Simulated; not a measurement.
# Au2Ru2S4, PBE with spin-orbit coupling: a self-consistent calculation at fixed positions

Program: an electronic-structure code (development build), plane waves with its own PAW datasets. The cell is a known structure type with other elements put in, at an estimated volume. It was generated, and needn't be a real material.

## Input

Lengths are in Å, energies in eV and positions fractional. Keys for the starting density, mixing and convergence are left out.

```yaml
crystal:
  lattice:
    - [0.0, 5.562833, 0.0]
    - [5.562833, 0.0, 0.0]
    - [2.781416, 2.781416, -4.976483]
  atoms:
    - { symbol: Au, position: [0.0, 0.0, 0.0] }
    - { symbol: Au, position: [0.75, 0.25, 0.5] }
    - { symbol: Ru, position: [0.5, 0.5, 0.0] }
    - { symbol: Ru, position: [0.25, 0.75, 0.5] }
    - { symbol: S, position: [0.375, 0.429, 0.75] }
    - { symbol: S, position: [0.571, 0.125, 0.25] }
    - { symbol: S, position: [0.875, 0.821, 0.75] }
    - { symbol: S, position: [0.179, 0.625, 0.25] }
kpoints:
  mp_grid: { grid: [4, 4, 4], shift: [0.0, 0.0, 0.5] }
magnetization:
  noncollinear: true
  spin_orbit: true
scf:
  occupations: { method: methfessel_paxton, width: 0.2397 }
hamiltonian:
  pseudopotentials: { kind: paw_fr }
  xc: pbe
basis:
  ecutwfc: 420
```

## Result

- Free energy: -41741.6188 eV per cell, -5217.7024 eV per atom (its zero depends on the PAW datasets)
- Energy extrapolated to zero smearing: -41741.6154 eV per cell
- Valence electrons: 94
- k-points at the start of the run: 11
- Spin: spinor wavefunctions, with every site's spin moment under 0.01 μB

Electrons near each atom are the smooth valence density's integral over a sphere (radii in Å: Au 1.40, Ru 1.40, S 1.32). The spheres may overlap, only waves up to 11 Å⁻¹ are summed, and the values aren't ionic charges.

| Atom | Electrons |
|---|---|
| Au 1 | 17.83 |
| Au 2 | 17.83 |
| Ru 3 | 15.82 |
| Ru 4 | 15.82 |
| S 5 | 5.78 |
| S 6 | 5.78 |
| S 7 | 5.78 |
| S 8 | 5.78 |

Long-wave Fourier components of the smooth valence density, as its integral over the cell times exp(-iG·r), in electrons:

| h k l | d, Å | Re | Im |
|---|---|---|---|
| 0 1 1 | 4.856 | 0.57 | 0.57 |
| 1 0 1 | 4.856 | 0.57 | -0.57 |
| 0 1 0 | 4.856 | 0.57 | -0.57 |
| 1 0 0 | 4.856 | 0.57 | 0.57 |
| 1 1 0 | 3.086 | 43.7 | 10.1 |
| 1 1 2 | 3.086 | 43.7 | -10.1 |
| 1 -1 1 | 3.086 | 43.7 | 10.1 |
| 1 -1 -1 | 3.086 | 43.7 | -10.1 |
| 0 1 2 | 2.849 | 3.09 | -3.09 |
| 1 0 2 | 2.849 | 3.09 | 3.09 |
| 0 1 -1 | 2.849 | 3.09 | 3.09 |
| 1 0 -1 | 2.849 | 3.09 | -3.09 |
| 0 2 1 | 2.781 | 31.8 | 0.00 |
| 2 0 1 | 2.781 | 31.8 | 0.00 |

This state isn't known to be the ground state.
